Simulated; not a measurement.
# OsScBa2O6, r2SCAN: a self-consistent calculation at fixed positions

Program: an electronic-structure code (development build), plane waves with its own PAW datasets. The cell is a known structure type with other elements put in, at an estimated volume. It was generated, and needn't be a real material.

## Input

Lengths are in Å, energies in eV and positions fractional. Keys for the starting density, mixing and convergence are left out.

```yaml
crystal:
  lattice:
    - [0.0, 4.07501264, 4.07501264]
    - [4.07501264, 0.0, 4.07501264]
    - [4.07501264, 4.07501264, 0.0]
  atoms:
    - { symbol: Os, position: [0.0, 0.0, 0.0], spin: -1.0 }
    - { symbol: Sc, position: [0.5, 0.5, 0.5], spin: 0.6 }
    - { symbol: Ba, position: [0.25, 0.25, 0.25], spin: 0.6 }
    - { symbol: Ba, position: [0.75, 0.75, 0.75], spin: 0.6 }
    - { symbol: O, position: [0.760121893, 0.239878107, 0.239878107], spin: 0.6 }
    - { symbol: O, position: [0.239878107, 0.760121893, 0.760121893], spin: 0.6 }
    - { symbol: O, position: [0.239878107, 0.760121893, 0.239878107], spin: 0.6 }
    - { symbol: O, position: [0.760121893, 0.239878107, 0.760121893], spin: 0.6 }
    - { symbol: O, position: [0.239878107, 0.239878107, 0.760121893], spin: 0.6 }
    - { symbol: O, position: [0.760121893, 0.760121893, 0.239878107], spin: 0.6 }
kpoints:
  mp_grid: { grid: [4, 4, 4], shift: [0.0, 0.0, 0.0] }
magnetization:
  spin_polarized: true
scf:
  occupations: { method: fermi_dirac, width: 0.0249 }
hamiltonian:
  pseudopotentials: { kind: paw }
  xc: r2scan
basis:
  ecutwfc: 500
```

## Result

- Free energy: -28890.8511 eV per cell, -2889.0851 eV per atom (its zero depends on the PAW datasets)
- Valence electrons: 83
- Spin: collinear
- Total spin moment of the cell: about -3.0 μB

Electrons near each atom are the smooth valence density's integral over a sphere (radii in Å: Os 1.40, Sc 1.40, Ba 1.40, O 0.95). The spheres may overlap, only waves up to 11 Å⁻¹ are summed, and the values aren't ionic charges. The spin moments are the program's own, from other spheres that don't overlap.

| Atom | Electrons | Spin moment, μB |
|---|---|---|
| Os 1 | 15.55 | -1.33 |
| Sc 2 | 9.95 | -0.02 |
| Ba 3 | 7.40 | -0.01 |
| Ba 4 | 7.40 | -0.01 |
| O 5 | 5.77 | -0.12 |
| O 6 | 5.77 | -0.12 |
| O 7 | 5.77 | -0.12 |
| O 8 | 5.77 | -0.12 |
| O 9 | 5.77 | -0.12 |
| O 10 | 5.77 | -0.12 |

Long-wave Fourier components of the smooth valence density, as its integral over the cell times exp(-iG·r), in electrons:

| h k l | d, Å | Re | Im |
|---|---|---|---|
| 0 0 1 | 4.705 | 5.90 | 0.00 |
| 0 1 0 | 4.705 | 5.90 | 0.00 |
| 1 0 0 | 4.705 | 5.90 | 0.00 |
| 1 1 1 | 4.705 | 5.90 | 0.00 |
| 0 1 1 | 4.075 | 18.8 | 0.00 |
| 1 0 1 | 4.075 | 18.8 | 0.00 |
| 1 1 0 | 4.075 | 18.8 | 0.00 |
| 0 1 -1 | 2.881 | 12.1 | 0.00 |
| 1 0 -1 | 2.881 | 12.1 | 0.00 |
| 1 1 2 | 2.881 | 12.1 | 0.00 |
| 1 2 1 | 2.881 | 12.1 | 0.00 |
| 1 -1 0 | 2.881 | 12.1 | 0.00 |
| 2 1 1 | 2.881 | 12.1 | 0.00 |
| 0 1 2 | 2.457 | 1.38 | 0.00 |

This state isn't known to be the ground state.
